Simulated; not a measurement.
# Zn4Si4Eu4, PBE: a self-consistent calculation at fixed positions

Program: an electronic-structure code (development build), plane waves with its own PAW datasets. The cell is strained, with displaced atoms. It was generated, and needn't be a real material.

## Input

Lengths are in Å, energies in eV and positions fractional. Keys for the starting density, mixing and convergence are left out.

```yaml
crystal:
  lattice:
    - [6.352481, 3.646779, 0.018553]
    - [-2.173565, 3.743898, 0.136027]
    - [-0.117638, 0.246661, 8.402303]
  atoms:
    - { symbol: Zn, position: [0.181935, 0.489596, 0.254829] }
    - { symbol: Zn, position: [0.656759, 0.017871, 0.254198] }
    - { symbol: Zn, position: [0.347129, 0.983504, 0.75085] }
    - { symbol: Zn, position: [0.832215, 0.514297, 0.748968] }
    - { symbol: Si, position: [0.167051, 0.501599, 0.751242] }
    - { symbol: Si, position: [0.670641, 0.000422, 0.741356] }
    - { symbol: Si, position: [0.323483, 0.005598, 0.259968] }
    - { symbol: Si, position: [0.842102, 0.482825, 0.250407] }
    - { symbol: Eu, position: [0.00836, 0.989187, 0.997322] }
    - { symbol: Eu, position: [0.502279, 0.464837, 0.001569] }
    - { symbol: Eu, position: [0.01337, 0.01816, 0.524842] }
    - { symbol: Eu, position: [0.495354, 0.478717, 0.502106] }
kpoints:
  mp_grid: { grid: [3, 4, 2], shift: [0.5, 0.0, 0.0] }
magnetization:
  spin_polarized: false
scf:
  occupations: { method: fermi_dirac }
  lower_state_search: "off"
hamiltonian:
  pseudopotentials: { kind: paw }
  xc: pbe
basis:
  ecutwfc: 420
```

## Result

- Free energy: -50864.7823 eV per cell, -4238.7319 eV per atom (its zero depends on the PAW datasets)
- Energy extrapolated to zero smearing: -50863.0108 eV per cell
- Valence electrons: 132
- k-points at the start of the run: 14
- Spin: not polarised

Electrons near each atom are the smooth valence density's integral over a sphere (radii in Å: Zn 1.40, Si 1.40, Eu 1.40). The spheres may overlap, only waves up to 11 Å⁻¹ are summed, and the values aren't ionic charges.

| Atom | Electrons |
|---|---|
| Zn 1 | 11.48 |
| Zn 2 | 11.38 |
| Zn 3 | 11.47 |
| Zn 4 | 11.46 |
| Si 5 | 3.34 |
| Si 6 | 3.37 |
| Si 7 | 3.38 |
| Si 8 | 3.23 |
| Eu 9 | 14.68 |
| Eu 10 | 14.70 |
| Eu 11 | 14.73 |
| Eu 12 | 14.72 |

Long-wave Fourier components of the smooth valence density, as its integral over the cell times exp(-iG·r), in electrons:

| h k l | d, Å | Re | Im |
|---|---|---|---|
| 0 0 1 | 8.389 | -0.87 | 2.73 |
| 1 0 0 | 7.325 | -2.09 | -2.75 |
| 1 0 1 | 5.532 | -1.02 | 3.74 |
| 1 0 -1 | 5.503 | 1.64 | -1.75 |
| 0 1 0 | 4.322 | 0.26 | -5.14 |
| 0 0 2 | 4.195 | 0.63 | -2.79 |
| 0 1 1 | 3.946 | -3.42 | 3.19 |
| 0 1 -1 | 3.746 | 3.88 | -0.81 |
| 1 -1 0 | 3.731 | 21.9 | -4.46 |
| 1 1 0 | 3.714 | 22.7 | 2.80 |
| 2 0 0 | 3.662 | 23.4 | -1.58 |
| 1 0 2 | 3.648 | 1.63 | -4.03 |
| 1 0 -2 | 3.632 | 0.82 | 1.35 |
| 1 -1 -1 | 3.477 | -25.0 | -4.77 |

This state isn't known to be the ground state.
